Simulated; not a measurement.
# Au4Sr4Sb4, a composed functional: a self-consistent calculation at fixed positions

Program: an electronic-structure code (development build), plane waves with its own PAW datasets. The cell is a slab in vacuum. It was generated, and needn't be a real material.

## Input

Lengths are in Å, energies in eV and positions fractional. Keys for the starting density, mixing and convergence are left out.

```yaml
crystal:
  lattice:
    - [4.773266, 0.0, 0.0]
    - [-0.014263, 8.780679, 0.0]
    - [0.0, 0.0, 23.93216719]
  atoms:
    - { symbol: Au, position: [0.437686, 0.014621, 0.46598825] }
    - { symbol: Au, position: [0.868971, 0.010715, 0.63368889] }
    - { symbol: Au, position: [0.469269, 0.508533, 0.46018514] }
    - { symbol: Au, position: [0.922159, 0.518067, 0.64482949] }
    - { symbol: Sr, position: [0.402816, 0.23008, 0.35517051] }
    - { symbol: Sr, position: [0.888796, 0.221178, 0.52032538] }
    - { symbol: Sr, position: [0.951608, 0.750887, 0.41014779] }
    - { symbol: Sr, position: [0.476632, 0.747494, 0.58891086] }
    - { symbol: Sb, position: [0.426398, 0.749657, 0.35686657] }
    - { symbol: Sb, position: [0.912132, 0.76145, 0.52799031] }
    - { symbol: Sb, position: [0.927995, 0.264977, 0.41252509] }
    - { symbol: Sb, position: [0.405846, 0.249512, 0.57640775] }
kpoints:
  mp_grid: { grid: [4, 2, 1], shift: [0.0, 0.0, 0.0] }
magnetization:
  spin_polarized: false
scf:
  occupations: { method: fermi_dirac }
  lower_state_search: "off"
hamiltonian:
  pseudopotentials: { kind: paw }
  xc: { exchange: r2scan, correlation: pbe }
efield:
  axis: 3
  dipole_correction: true
  amplitude: 0.02
basis:
  ecutwfc: 500
```

## Result

- Free energy: -92853.1504 eV per cell, -7737.7625 eV per atom (its zero depends on the PAW datasets)
- Energy extrapolated to zero smearing: -92853.0319 eV per cell
- Valence electrons: 176
- k-points at the start of the run: 6
- Spin: not polarised

Electrons near each atom are the smooth valence density's integral over a sphere (radii in Å: Au 1.40, Sr 1.40, Sb 1.40). The spheres may overlap, only waves up to 11 Å⁻¹ are summed, and the values aren't ionic charges.

| Atom | Electrons |
|---|---|
| Au 1 | 17.69 |
| Au 2 | 17.68 |
| Au 3 | 17.65 |
| Au 4 | 17.67 |
| Sr 5 | 8.16 |
| Sr 6 | 8.36 |
| Sr 7 | 8.30 |
| Sr 8 | 8.19 |
| Sb 9 | 13.20 |
| Sb 10 | 13.24 |
| Sb 11 | 13.37 |
| Sb 12 | 13.07 |

Long-wave Fourier components of the smooth valence density, as its integral over the cell times exp(-iG·r), in electrons:

| h k l | d, Å | Re | Im |
|---|---|---|---|
| 0 0 1 | 23.932 | -143 | 3.78 |
| 0 0 2 | 11.966 | 66.5 | -2.67 |
| 0 1 0 | 8.781 | 2.28 | 0.56 |
| 0 1 1 | 8.243 | -1.66 | 1.18 |
| 0 1 -1 | 8.243 | -4.58 | 1.09 |
| 0 0 3 | 7.977 | 5.13 | -4.74 |
| 0 1 2 | 7.079 | 3.63 | -6.55 |
| 0 1 -2 | 7.079 | 5.31 | -1.79 |
| 0 0 4 | 5.983 | -34.8 | 15.0 |
| 0 1 3 | 5.904 | -6.11 | 10.7 |
| 0 1 -3 | 5.904 | -2.29 | -1.67 |
| 0 1 4 | 4.944 | 6.86 | -8.01 |
| 0 1 -4 | 4.944 | -2.97 | 7.88 |
| 0 0 5 | 4.786 | 21.5 | -21.8 |

This state isn't known to be the ground state.
